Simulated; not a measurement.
# Zr6Ag4, a composed functional: a self-consistent calculation at fixed positions

Program: an electronic-structure code (development build), plane waves with its own PAW datasets. The cell is a known structure type with other elements put in, then strained and with its atoms displaced. It was generated, and needn't be a real material.

## Input

Lengths are in Å, energies in eV and positions fractional. Keys for the starting density, mixing and convergence are left out.

```yaml
crystal:
  lattice:
    - [7.210209, -0.050864, 0.001915]
    - [-0.050864, 7.210591, 0.063957]
    - [0.001022, 0.034129, 3.772869]
  atoms:
    - { symbol: Zr, position: [0.115664, 0.697554, 0.482174] }
    - { symbol: Zr, position: [0.271407, 0.138728, 0.51343] }
    - { symbol: Zr, position: [0.806971, 0.348501, 0.474345] }
    - { symbol: Zr, position: [0.647529, 0.819773, 0.530669] }
    - { symbol: Ag, position: [0.391219, 0.887347, 0.987085] }
    - { symbol: Ag, position: [0.143495, 0.366932, 0.015192] }
    - { symbol: Ag, position: [0.659669, 0.147917, 0.98038] }
    - { symbol: Ag, position: [0.848362, 0.606832, 0.998099] }
    - { symbol: Zr, position: [0.977602, 0.994731, 0.954252] }
    - { symbol: Zr, position: [0.468177, 0.478307, 0.995163] }
kpoints:
  mp_grid: { grid: [3, 3, 5], shift: [0.5, 0.5, 0.5] }
magnetization:
  spin_polarized: false
scf:
  occupations: { method: fermi_dirac }
  lower_state_search: "off"
hamiltonian:
  pseudopotentials: { kind: paw }
  xc: { exchange: r2scan, correlation: pbe }
basis:
  ecutwfc: 500
```

## Result

- Free energy: -55576.7813 eV per cell, -5557.6781 eV per atom (its zero depends on the PAW datasets)
- Energy extrapolated to zero smearing: -55576.5773 eV per cell
- Valence electrons: 148
- k-points at the start of the run: 23
- Spin: not polarised

Electrons near each atom are the smooth valence density's integral over a sphere (radii in Å: Zr 1.40, Ag 1.40). The spheres may overlap, only waves up to 11 Å⁻¹ are summed, and the values aren't ionic charges.

| Atom | Electrons |
|---|---|
| Zr 1 | 9.99 |
| Zr 2 | 10.10 |
| Zr 3 | 10.15 |
| Zr 4 | 10.02 |
| Ag 5 | 18.48 |
| Ag 6 | 18.53 |
| Ag 7 | 18.56 |
| Ag 8 | 18.59 |
| Zr 9 | 10.17 |
| Zr 10 | 10.03 |

Long-wave Fourier components of the smooth valence density, as its integral over the cell times exp(-iG·r), in electrons:

| h k l | d, Å | Re | Im |
|---|---|---|---|
| 1 0 0 | 7.210 | 1.95 | 4.50 |
| 0 1 0 | 7.209 | 0.16 | -2.97 |
| 1 -1 0 | 5.134 | -17.0 | -2.67 |
| 1 1 0 | 5.062 | -19.3 | -5.62 |
| 0 0 1 | 3.772 | 42.8 | 4.11 |
| 2 0 0 | 3.605 | -11.1 | -2.02 |
| 0 2 0 | 3.605 | 0.18 | 3.99 |
| 0 1 1 | 3.367 | -3.99 | -0.02 |
| 1 0 1 | 3.344 | -6.17 | -0.08 |
| 1 0 -1 | 3.341 | -2.07 | 5.00 |
| 0 1 -1 | 3.318 | -1.21 | -12.0 |
| 2 -1 0 | 3.243 | 21.4 | -14.1 |
| 1 -2 0 | 3.242 | -22.1 | 4.72 |
| 2 1 0 | 3.206 | -16.6 | 12.0 |

This state isn't known to be the ground state.
